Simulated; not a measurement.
# Ag2S4Fe2, r2SCAN +U: a self-consistent calculation at fixed positions

Program: an electronic-structure code (development build), plane waves with its own PAW datasets. The cell matches entry 1509337 of the Crystallography Open Database, at 1.048 times its volume per atom.

## Input

Lengths are in Å, energies in eV and positions fractional. Keys for the starting density, mixing and convergence are left out.

```yaml
crystal:
  lattice:
    - [-2.874909, 2.874909, 5.23172485]
    - [2.874909, -2.874909, 5.23172485]
    - [2.874909, 2.874909, -5.23172485]
  atoms:
    - { symbol: Ag, position: [0.0, 0.0, 0.0] }
    - { symbol: Ag, position: [0.75, 0.25, 0.5] }
    - { symbol: S, position: [0.375, 0.415, 0.54] }
    - { symbol: S, position: [0.585, 0.125, 0.96] }
    - { symbol: S, position: [0.875, 0.835, 0.46] }
    - { symbol: S, position: [0.165, 0.625, 0.04] }
    - { symbol: Fe, position: [0.5, 0.5, 0.0] }
    - { symbol: Fe, position: [0.25, 0.75, 0.5] }
kpoints:
  mp_grid: { grid: [4, 4, 5], shift: [0.0, 0.0, 0.5] }
magnetization:
  spin_polarized: true
scf:
  occupations: { method: methfessel_paxton, width: 0.0317 }
hamiltonian:
  pseudopotentials: { kind: paw }
  xc: r2scan
  hubbard:
    projectors: all-electron-ortho-atomic
    sites: [{ species: Fe, l: d, u_eff: 4.62 }]
basis:
  ecutwfc: 500
```

## Result

- Free energy: -27802.2117 eV per cell, -3475.2765 eV per atom (its zero depends on the PAW datasets)
- Energy extrapolated to zero smearing: -27802.2117 eV per cell
- Valence electrons: 94
- k-points at the start of the run: 42 (the crystal's symmetry wasn't imposed)
- Spin: collinear
- Total spin moment of the cell: about 0.0 μB

Electrons near each atom are the smooth valence density's integral over a sphere (radii in Å: Ag 1.40, S 1.32, Fe 1.40). The spheres may overlap, only waves up to 11 Å⁻¹ are summed, and the values aren't ionic charges. The spin moments are the program's own, from other spheres that don't overlap.

| Atom | Electrons | Spin moment, μB |
|---|---|---|
| Ag 1 | 18.02 | 0.00 |
| Ag 2 | 18.02 | 0.00 |
| S 3 | 5.47 | 0.00 |
| S 4 | 5.47 | 0.00 |
| S 5 | 5.47 | 0.00 |
| S 6 | 5.47 | 0.00 |
| Fe 7 | 15.37 | 3.78 |
| Fe 8 | 15.37 | -3.78 |

Long-wave Fourier components of the smooth valence density, as its integral over the cell times exp(-iG·r), in electrons:

| h k l | d, Å | Re | Im |
|---|---|---|---|
| 0 1 0 | 5.039 | 0.89 | -0.89 |
| 0 1 -1 | 5.039 | 0.89 | 0.89 |
| 1 0 0 | 5.039 | 0.89 | 0.89 |
| 1 0 -1 | 5.039 | 0.89 | -0.89 |
| 0 2 -1 | 3.210 | 49.6 | -11.4 |
| 1 1 0 | 3.210 | 49.6 | 11.4 |
| 1 1 -2 | 3.210 | 49.6 | 11.4 |
| 2 0 -1 | 3.210 | 49.6 | -11.4 |
| 1 2 -2 | 2.982 | 2.42 | -2.42 |
| 1 2 -1 | 2.982 | 2.42 | 2.42 |
| 2 1 -2 | 2.982 | 2.42 | 2.42 |
| 2 1 -1 | 2.982 | 2.42 | -2.42 |
| 1 -1 1 | 2.875 | 37.3 | 0.00 |
| 1 -1 -1 | 2.875 | 37.3 | 0.00 |

This state isn't known to be the ground state.
